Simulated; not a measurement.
# Tl4V2O7, PBE: a self-consistent calculation at fixed positions

Program: an electronic-structure code (development build), plane waves with its own PAW datasets. The cell is a slab in vacuum. It was generated, and needn't be a real material.

## Input

Lengths are in Å, energies in eV and positions fractional. Keys for the starting density, mixing and convergence are left out.

```yaml
crystal:
  lattice:
    - [5.92876, 0.0, 0.0]
    - [2.877148, -5.109681, 0.0]
    - [0.0, 0.0, 19.35663]
  atoms:
    - { symbol: Tl, position: [0.283956, 0.354491, 0.32034] }
    - { symbol: Tl, position: [0.633033, 0.681496, 0.253973] }
    - { symbol: Tl, position: [0.306998, 0.34471, 0.12663] }
    - { symbol: Tl, position: [0.660404, 0.669966, 0.059608] }
    - { symbol: V, position: [0.972801, 0.013492, 0.198973] }
    - { symbol: V, position: [0.937751, 0.028649, 0.376438] }
    - { symbol: O, position: [0.951437, 0.021404, 0.287904] }
    - { symbol: O, position: [0.670346, 0.167184, 0.01294] }
    - { symbol: O, position: [0.149272, 0.159349, 0.015823] }
    - { symbol: O, position: [0.154725, 0.684202, 0.010873] }
    - { symbol: O, position: [0.298166, 0.848249, 0.167959] }
    - { symbol: O, position: [0.818907, 0.324261, 0.17087] }
    - { symbol: O, position: [0.808726, 0.848145, 0.171462] }
kpoints:
  mp_grid: { grid: [4, 4, 1], shift: [0.5, 0.5, 0.0] }
magnetization:
  spin_polarized: false
scf:
  occupations: { method: fermi_dirac }
  lower_state_search: "off"
hamiltonian:
  pseudopotentials: { kind: paw }
  xc: pbe
basis:
  ecutwfc: 420
```

## Result

- Free energy: -55556.7560 eV per cell, -4273.5966 eV per atom (its zero depends on the PAW datasets)
- Energy extrapolated to zero smearing: -55556.3791 eV per cell
- Valence electrons: 120
- k-points at the start of the run: 8
- Spin: not polarised

Electrons near each atom are the smooth valence density's integral over a sphere (radii in Å: Tl 1.40, V 1.40, O 0.95). The spheres may overlap, only waves up to 11 Å⁻¹ are summed, and the values aren't ionic charges.

| Atom | Electrons |
|---|---|
| Tl 1 | 11.14 |
| Tl 2 | 11.21 |
| Tl 3 | 11.08 |
| Tl 4 | 11.01 |
| V 5 | 14.51 |
| V 6 | 12.32 |
| O 7 | 5.81 |
| O 8 | 5.13 |
| O 9 | 5.14 |
| O 10 | 5.13 |
| O 11 | 5.60 |
| O 12 | 5.67 |
| O 13 | 5.62 |

Long-wave Fourier components of the smooth valence density, as the integral over the cell of the density times exp(-iG·r), in electrons:

| h k l | d, Å | Re | Im |
|---|---|---|---|
| 0 0 1 | 19.357 | 35.2 | -82.0 |
| 0 0 2 | 9.678 | -18.1 | -20.3 |
| 0 0 3 | 6.452 | 10.1 | -4.21 |
| 1 0 0 | 5.166 | 14.1 | 4.91 |
| 0 1 0 | 5.110 | 13.0 | -2.16 |
| 1 1 0 | 5.090 | 12.7 | 2.03 |
| 1 0 1 | 4.991 | -1.14 | -10.7 |
| 1 0 -1 | 4.991 | -11.3 | 12.1 |
| 0 1 1 | 4.940 | -6.17 | -6.52 |
| 0 1 -1 | 4.940 | -4.97 | 15.2 |
| 1 1 1 | 4.923 | -4.97 | -14.9 |
| 1 1 -1 | 4.923 | -5.54 | 5.55 |
| 0 0 4 | 4.839 | 2.17 | -4.60 |
| 1 0 2 | 4.558 | -3.48 | 3.33 |

This state isn't known to be the ground state.
